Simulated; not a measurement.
# U2O4, a composed functional: a self-consistent calculation at fixed positions

Program: an electronic-structure code (development build), plane waves with its own PAW datasets. The cell is a known structure type with other elements put in, at an estimated volume. It was generated, and needn't be a real material.

## Input

Lengths are in Å, energies in eV and positions fractional. Keys for the starting density, mixing and convergence are left out.

```yaml
crystal:
  lattice:
    - [5.198554, 0.0, 0.0]
    - [0.0, 5.198554, 0.0]
    - [0.0, 0.0, 3.251845]
  atoms:
    - { symbol: U, position: [0.0, 0.0, 0.0] }
    - { symbol: U, position: [0.5, 0.5, 0.5] }
    - { symbol: O, position: [0.2924, 0.2924, 0.0] }
    - { symbol: O, position: [0.2076, 0.7924, 0.5] }
    - { symbol: O, position: [0.7076, 0.7076, 0.0] }
    - { symbol: O, position: [0.7924, 0.2076, 0.5] }
kpoints:
  mp_grid: { grid: [2, 2, 4], shift: [0, 0, 0] }
magnetization:
  spin_polarized: false
scf:
  occupations: { method: fermi_dirac, width: 0.0103 }
hamiltonian:
  pseudopotentials: { kind: paw }
  xc:
    exchange: pbe
    correlation: pbe
    exx: [{ coeff: 0.183, omega: 0.676 }, { coeff: 0.062 }]
basis:
  ecutwfc: 420
```

## Result

The hybrid ran on the mesh above. Its free energy and density were then corrected to a 4×4×6 mesh, by adding the change that a PBE run showed between the two meshes.

- Free energy: -30455.0602 eV per cell, -5075.8434 eV per atom (its zero depends on the PAW datasets)
- Valence electrons: 52
- Spin: not polarised

Electrons near each atom are the smooth valence density's integral over a sphere (radii in Å: U 1.40, O 0.95). The spheres may overlap, only waves up to 11 Å⁻¹ are summed, and the values aren't ionic charges.

| Atom | Electrons |
|---|---|
| U 1 | 11.23 |
| U 2 | 11.23 |
| O 3 | 5.82 |
| O 4 | 5.82 |
| O 5 | 5.82 |
| O 6 | 5.82 |

Long-wave Fourier components of the smooth valence density, as the integral over the cell of the density times exp(-iG·r), in electrons:

| h k l | d, Å | Re | Im |
|---|---|---|---|
| 1 1 0 | 3.676 | 15.9 | 0.00 |
| 1 -1 0 | 3.676 | 15.9 | 0.00 |
| 0 1 1 | 2.757 | 4.86 | 0.00 |
| 0 1 -1 | 2.757 | 4.93 | 0.00 |
| 1 0 1 | 2.757 | 4.90 | 0.00 |
| 1 0 -1 | 2.757 | 4.90 | 0.00 |
| 0 2 0 | 2.599 | -5.41 | 0.00 |
| 2 0 0 | 2.599 | -5.41 | 0.00 |
| 1 1 1 | 2.436 | -14.4 | 0.00 |
| 1 1 -1 | 2.436 | -14.3 | 0.00 |
| 1 -1 1 | 2.436 | 14.3 | 0.00 |
| 1 -1 -1 | 2.436 | 14.4 | 0.00 |
| 1 2 0 | 2.325 | 7.16 | 0.00 |
| 1 -2 0 | 2.325 | -7.16 | 0.00 |

This state isn't known to be the ground state.
